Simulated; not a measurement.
# SeMn, a composed functional: a self-consistent calculation at fixed positions

Program: an electronic-structure code (development build), plane waves with its own PAW datasets. The cell matches entry 1010116 of the Crystallography Open Database, at 1.022 times its volume per atom.

## Input

Lengths are in Å, energies in eV and positions fractional. Keys for the starting density, mixing and convergence are left out.

```yaml
crystal:
  lattice:
    - [0.0, 2.739434, 2.739434]
    - [2.739434, 0.0, 2.739434]
    - [2.739434, 2.739434, 0.0]
  atoms:
    - { symbol: Se, position: [0.5, 0.5, 0.5] }
    - { symbol: Mn, position: [0.0, 0.0, 0.0], spin: 4.5 }
kpoints:
  mp_grid: { grid: [6, 6, 6], shift: [0, 0, 0] }
magnetization:
  spin_polarized: true
scf:
  occupations: { method: fermi_dirac }
hamiltonian:
  pseudopotentials: { kind: paw }
  xc: { exchange: pbe, correlation: pbe, exx: { coeff: 0.246 } }
basis:
  ecutwfc: 420
```

## Result

- Free energy: -9370.6157 eV per cell, -4685.3079 eV per atom (its zero depends on the PAW datasets)
- Energy extrapolated to zero smearing: -9370.6157 eV per cell
- Valence electrons: 31
- k-points at the start of the run: 16
- Spin: collinear
- Total spin moment of the cell: about 5.0 μB

Electrons near each atom are the smooth valence density's integral over a sphere (radii in Å: Se 1.40, Mn 1.40). The spheres may overlap, only waves up to 11 Å⁻¹ are summed, and the values aren't ionic charges. The spin moments are the program's own, from other spheres that don't overlap.

| Atom | Electrons | Spin moment, μB |
|---|---|---|
| Se 1 | 15.21 | 0.12 |
| Mn 2 | 13.77 | 4.59 |

Long-wave Fourier components of the smooth valence density, as its integral over the cell times exp(-iG·r), in electrons:

| h k l | d, Å | Re | Im |
|---|---|---|---|
| 0 0 1 | 3.163 | -0.72 | 0.00 |
| 0 1 0 | 3.163 | -0.72 | 0.00 |
| 1 0 0 | 3.163 | -0.72 | 0.00 |
| 1 1 1 | 3.163 | -0.72 | 0.00 |
| 0 1 1 | 2.739 | 20.0 | 0.00 |
| 1 0 1 | 2.739 | 20.0 | 0.00 |
| 1 1 0 | 2.739 | 20.0 | 0.00 |
| 0 1 -1 | 1.937 | 14.9 | 0.00 |
| 1 0 -1 | 1.937 | 14.9 | 0.00 |
| 1 1 2 | 1.937 | 14.9 | 0.00 |
| 1 2 1 | 1.937 | 14.9 | 0.00 |
| 1 -1 0 | 1.937 | 14.9 | 0.00 |
| 2 1 1 | 1.937 | 14.9 | 0.00 |
| 1 1 -1 | 1.652 | -0.14 | 0.00 |

This state isn't known to be the ground state.
